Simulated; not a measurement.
# Ag2Cr2S4GeC, r2SCAN: a self-consistent calculation at fixed positions

Program: an electronic-structure code (development build), plane waves with its own PAW datasets. The cell is a stack of two films. It was generated, and needn't be a real material.

## Input

Lengths are in Å, energies in eV and positions fractional. Keys for the starting density, mixing and convergence are left out.

```yaml
crystal:
  lattice:
    - [3.389564, 0.023824, -0.00255]
    - [1.674147, -2.95544, -0.013468]
    - [-0.01327, 0.073275, 17.952981]
  atoms:
    - { symbol: Ag, position: [0.585963, 0.680932, 0.049932] }
    - { symbol: Ag, position: [0.232496, 0.403758, 0.478697] }
    - { symbol: Cr, position: [0.24102, 0.457254, 0.2887] }
    - { symbol: Cr, position: [0.897252, 0.980526, 0.698632] }
    - { symbol: S, position: [0.545551, 0.729403, 0.197648] }
    - { symbol: S, position: [0.200982, 0.378487, 0.607411] }
    - { symbol: S, position: [0.899585, 0.001201, 0.358749] }
    - { symbol: S, position: [0.618166, 0.588758, 0.773097] }
    - { symbol: Ge, position: [0.803905, 0.407961, 0.943865] }
    - { symbol: C, position: [0.15001, 0.724417, 0.870615] }
kpoints:
  mp_grid: { grid: [6, 6, 1], shift: [0.5, 0.0, 0.5] }
magnetization:
  spin_polarized: false
scf:
  occupations: { method: gaussian, width: 0.1772 }
  lower_state_search: "off"
hamiltonian:
  pseudopotentials: { kind: paw }
  xc: r2scan
basis:
  ecutwfc: 500
```

## Result

- Free energy: -30145.6011 eV per cell, -3014.5601 eV per atom (its zero depends on the PAW datasets)
- Energy extrapolated to zero smearing: -30145.5179 eV per cell
- Valence electrons: 108
- k-points at the start of the run: 18
- Spin: not polarised

Electrons near each atom are the smooth valence density's integral over a sphere (radii in Å: Ag 1.40, Cr 1.40, S 1.32, Ge 1.40, C 1.06). The spheres may overlap, only waves up to 11 Å⁻¹ are summed, and the values aren't ionic charges.

| Atom | Electrons |
|---|---|
| Ag 1 | 18.25 |
| Ag 2 | 17.98 |
| Cr 3 | 13.57 |
| Cr 4 | 13.32 |
| S 5 | 5.25 |
| S 6 | 5.34 |
| S 7 | 5.57 |
| S 8 | 5.39 |
| Ge 9 | 13.18 |
| C 10 | 3.28 |

Long-wave Fourier components of the smooth valence density, as its integral over the cell times exp(-iG·r), in electrons:

| h k l | d, Å | Re | Im |
|---|---|---|---|
| 0 0 1 | 17.953 | 1.68 | -1.59 |
| 0 0 2 | 8.976 | 10.1 | 2.97 |
| 0 0 3 | 5.984 | 16.7 | -4.42 |
| 0 0 4 | 4.488 | 23.5 | 4.04 |
| 0 0 5 | 3.591 | -24.8 | -13.4 |
| 0 0 6 | 2.992 | 1.97 | 2.99 |
| 0 1 0 | 2.967 | -25.5 | 1.93 |
| 1 0 0 | 2.961 | 1.66 | -0.88 |
| 0 1 -1 | 2.931 | -5.43 | 4.39 |
| 1 1 0 | 2.925 | -1.80 | 2.34 |
| 0 1 1 | 2.924 | -2.41 | 29.2 |
| 1 0 1 | 2.923 | -26.9 | 38.2 |
| 1 0 -1 | 2.920 | 1.10 | 16.4 |
| 1 1 -1 | 2.890 | 6.50 | -45.8 |

This state isn't known to be the ground state.
